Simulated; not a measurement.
# Eu2K2S4, PBE: a self-consistent calculation at fixed positions

Program: an electronic-structure code (development build), plane waves with its own PAW datasets. The cell is strained, with displaced atoms. It was generated, and needn't be a real material.

## Input

Lengths are in Å, energies in eV and positions fractional. Keys for the starting density, mixing and convergence are left out.

```yaml
crystal:
  lattice:
    - [6.317475, 3.532015, 0.016157]
    - [-2.099474, 3.521015, 0.048643]
    - [2.076996, 1.260386, 7.293371]
  atoms:
    - { symbol: Eu, position: [0.992537, 0.484128, 0.500497] }
    - { symbol: Eu, position: [0.500431, 0.993884, 0.496031] }
    - { symbol: K, position: [0.993356, 0.012839, 0.997394] }
    - { symbol: K, position: [0.504599, 0.500032, 0.994117] }
    - { symbol: S, position: [0.261857, 0.490912, 0.70508] }
    - { symbol: S, position: [0.761195, 0.004059, 0.714574] }
    - { symbol: S, position: [0.230468, 0.002913, 0.294862] }
    - { symbol: S, position: [0.741089, 0.501452, 0.290728] }
kpoints:
  mp_grid: { grid: [3, 5, 3], shift: [0.0, 0.0, 0.5] }
magnetization:
  spin_polarized: false
scf:
  occupations: { method: fermi_dirac }
  lower_state_search: "off"
hamiltonian:
  pseudopotentials: { kind: paw }
  xc: pbe
basis:
  ecutwfc: 420
```

## Result

- Free energy: -24217.7095 eV per cell, -3027.2137 eV per atom (its zero depends on the PAW datasets)
- Energy extrapolated to zero smearing: -24216.8857 eV per cell
- Valence electrons: 76
- k-points at the start of the run: 23
- Spin: not polarised

Electrons near each atom are the smooth valence density's integral over a sphere (radii in Å: Eu 1.40, K 1.40, S 1.32). The spheres may overlap, only waves up to 11 Å⁻¹ are summed, and the values aren't ionic charges.

| Atom | Electrons |
|---|---|
| Eu 1 | 14.69 |
| Eu 2 | 14.67 |
| K 3 | 7.86 |
| K 4 | 7.85 |
| S 5 | 5.33 |
| S 6 | 5.34 |
| S 7 | 5.33 |
| S 8 | 5.35 |

Long-wave Fourier components of the smooth valence density, as its integral over the cell times exp(-iG·r), in electrons:

| h k l | d, Å | Re | Im |
|---|---|---|---|
| 0 0 1 | 7.286 | -19.8 | 0.14 |
| 1 0 0 | 6.858 | 0.32 | 1.30 |
| 1 0 1 | 6.047 | -0.09 | 0.14 |
| 1 0 -1 | 4.350 | -0.02 | 0.26 |
| 0 1 0 | 4.097 | 0.03 | -1.63 |
| 1 0 2 | 3.750 | -0.45 | -0.06 |
| 0 0 2 | 3.643 | 21.7 | 1.33 |
| 0 1 1 | 3.608 | 0.34 | -0.04 |
| 2 0 1 | 3.572 | -8.91 | -0.75 |
| 1 -1 0 | 3.571 | -8.99 | 1.59 |
| 0 1 -1 | 3.535 | -0.21 | 0.63 |
| 1 1 0 | 3.466 | -9.03 | -2.34 |
| 2 0 0 | 3.429 | 19.5 | 0.88 |
| 1 -1 1 | 3.408 | 19.5 | 0.06 |

This state isn't known to be the ground state.
